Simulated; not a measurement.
# La4Bi4, a composed functional: a self-consistent calculation at fixed positions

Program: an electronic-structure code (development build), plane waves with its own PAW datasets. The cell is strained, with displaced atoms. It was generated, and needn't be a real material.

## Input

Lengths are in Å, energies in eV and positions fractional. Keys for the starting density, mixing and convergence are left out.

```yaml
crystal:
  lattice:
    - [-3.303899, 0.039538, 3.242693]
    - [3.295419, -6.538169, 3.155138]
    - [3.574089, 6.895914, 3.591958]
  atoms:
    - { symbol: La, position: [0.035412, 0.982755, 0.971062] }
    - { symbol: La, position: [0.961795, 0.494022, 0.513109] }
    - { symbol: La, position: [0.492934, 0.011494, 0.497022] }
    - { symbol: La, position: [0.537888, 0.49499, 0.991958] }
    - { symbol: Bi, position: [0.004635, 0.219537, 0.742701] }
    - { symbol: Bi, position: [0.017933, 0.719041, 0.243317] }
    - { symbol: Bi, position: [0.516067, 0.213944, 0.248074] }
    - { symbol: Bi, position: [0.55583, 0.735364, 0.74014] }
kpoints:
  mp_grid: { grid: [4, 3, 3], shift: [0.0, 0.0, 0.5] }
magnetization:
  spin_polarized: false
scf:
  occupations: { method: fermi_dirac }
  lower_state_search: "off"
hamiltonian:
  pseudopotentials: { kind: paw }
  xc: { exchange: slater, correlation: lyp }
basis:
  ecutwfc: 420
```

## Result

- Free energy: -71917.3923 eV per cell, -8989.6740 eV per atom (its zero depends on the PAW datasets)
- Energy extrapolated to zero smearing: -71917.3681 eV per cell
- Valence electrons: 104
- k-points at the start of the run: 19
- Spin: not polarised

Electrons near each atom are the smooth valence density's integral over a sphere (radii in Å: La 1.40, Bi 1.40). The spheres may overlap, only waves up to 11 Å⁻¹ are summed, and the values aren't ionic charges.

| Atom | Electrons |
|---|---|
| La 1 | 8.14 |
| La 2 | 8.15 |
| La 3 | 8.16 |
| La 4 | 8.12 |
| Bi 5 | 13.07 |
| Bi 6 | 12.98 |
| Bi 7 | 13.00 |
| Bi 8 | 13.08 |

Long-wave Fourier components of the smooth valence density, as its integral over the cell times exp(-iG·r), in electrons:

| h k l | d, Å | Re | Im |
|---|---|---|---|
| 0 0 1 | 8.101 | -0.88 | 2.67 |
| 0 1 0 | 7.545 | 1.68 | -0.02 |
| 0 1 -1 | 6.702 | -0.07 | 0.65 |
| 0 1 1 | 4.803 | -0.45 | 2.43 |
| 1 0 0 | 4.628 | 0.50 | 4.86 |
| 0 1 -2 | 4.173 | -2.44 | -3.28 |
| 0 0 2 | 4.051 | -18.1 | -1.39 |
| 1 0 -1 | 4.028 | 3.90 | -3.30 |
| 1 0 1 | 4.009 | -2.75 | 0.73 |
| 1 -1 0 | 3.990 | -0.14 | -5.57 |
| 0 2 -1 | 3.940 | 3.33 | 1.27 |
| 1 1 0 | 3.901 | -3.02 | -2.94 |
| 1 -1 1 | 3.841 | -16.0 | 10.6 |
| 1 1 -1 | 3.777 | -17.5 | -0.87 |

This state isn't known to be the ground state.
